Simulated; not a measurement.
# Ba3V2O8, a composed functional: a self-consistent calculation at fixed positions

Program: an electronic-structure code (development build), plane waves with its own PAW datasets. The cell matches entry 9017819 of the Crystallography Open Database, at 1.041 times its volume per atom.

## Input

Lengths are in Å, energies in eV and positions fractional. Keys for the starting density, mixing and convergence are left out.

```yaml
crystal:
  lattice:
    - [5.85065, 0.0, 0.0]
    - [-2.925325, 5.066817, 0.0]
    - [-2.925325, 1.688939, 7.208299]
  atoms:
    - { symbol: Ba, position: [0.0, 0.0, 0.0] }
    - { symbol: Ba, position: [0.79487, 0.20513, 0.3846] }
    - { symbol: Ba, position: [0.20513, 0.79487, 0.6154] }
    - { symbol: V, position: [0.40732, 0.59268, 0.22197] }
    - { symbol: V, position: [0.59268, 0.40732, 0.77803] }
    - { symbol: O, position: [0.75781, 0.72709, 0.30363] }
    - { symbol: O, position: [0.27291, 0.72709, 0.30363] }
    - { symbol: O, position: [0.27291, 0.24219, 0.30363] }
    - { symbol: O, position: [0.72709, 0.75781, 0.69637] }
    - { symbol: O, position: [0.72709, 0.27291, 0.69637] }
    - { symbol: O, position: [0.24219, 0.27291, 0.69637] }
    - { symbol: O, position: [0.32819, 0.67181, 0.98458] }
    - { symbol: O, position: [0.67181, 0.32819, 0.01542] }
kpoints:
  mp_grid: { grid: [4, 4, 3], shift: [0.0, 0.0, 0.0] }
magnetization:
  spin_polarized: false
scf:
  occupations: { method: tetrahedron }
  lower_state_search: "off"
hamiltonian:
  pseudopotentials: { kind: paw }
  xc: { exchange: r2scan, correlation: pbe }
basis:
  ecutwfc: 500
```

## Result

- Free energy: -28294.0190 eV per cell, -2176.4630 eV per atom (its zero depends on the PAW datasets)
- Valence electrons: 104
- k-points at the start of the run: 17
- Spin: not polarised

Electrons near each atom are the smooth valence density's integral over a sphere (radii in Å: Ba 1.40, V 1.40, O 0.95). The spheres may overlap, only waves up to 11 Å⁻¹ are summed, and the values aren't ionic charges.

| Atom | Electrons |
|---|---|
| Ba 1 | 7.32 |
| Ba 2 | 7.34 |
| Ba 3 | 7.34 |
| V 4 | 14.56 |
| V 5 | 14.56 |
| O 6 | 5.73 |
| O 7 | 5.73 |
| O 8 | 5.73 |
| O 9 | 5.73 |
| O 10 | 5.73 |
| O 11 | 5.73 |
| O 12 | 5.72 |
| O 13 | 5.72 |

Long-wave Fourier components of the smooth valence density, as its integral over the cell times exp(-iG·r), in electrons:

| h k l | d, Å | Re | Im |
|---|---|---|---|
| 0 0 1 | 7.208 | 0.18 | 0.00 |
| 0 1 0 | 4.933 | -15.5 | 0.00 |
| 1 0 0 | 4.933 | -15.5 | 0.00 |
| 1 -1 -1 | 4.933 | -15.5 | 0.00 |
| 0 1 1 | 4.588 | 8.91 | 0.00 |
| 1 0 -1 | 4.588 | 8.91 | 0.00 |
| 1 -1 0 | 4.588 | 8.91 | 0.00 |
| 1 -1 -2 | 3.697 | -16.4 | 0.00 |
| 0 1 -1 | 3.697 | -16.4 | 0.00 |
| 1 0 1 | 3.697 | -16.4 | 0.00 |
| 0 0 2 | 3.604 | -25.1 | 0.00 |
| 0 1 2 | 3.289 | 18.5 | 0.00 |
| 1 0 -2 | 3.289 | 18.5 | 0.00 |
| 1 -1 1 | 3.289 | 18.5 | 0.00 |

This state isn't known to be the ground state.
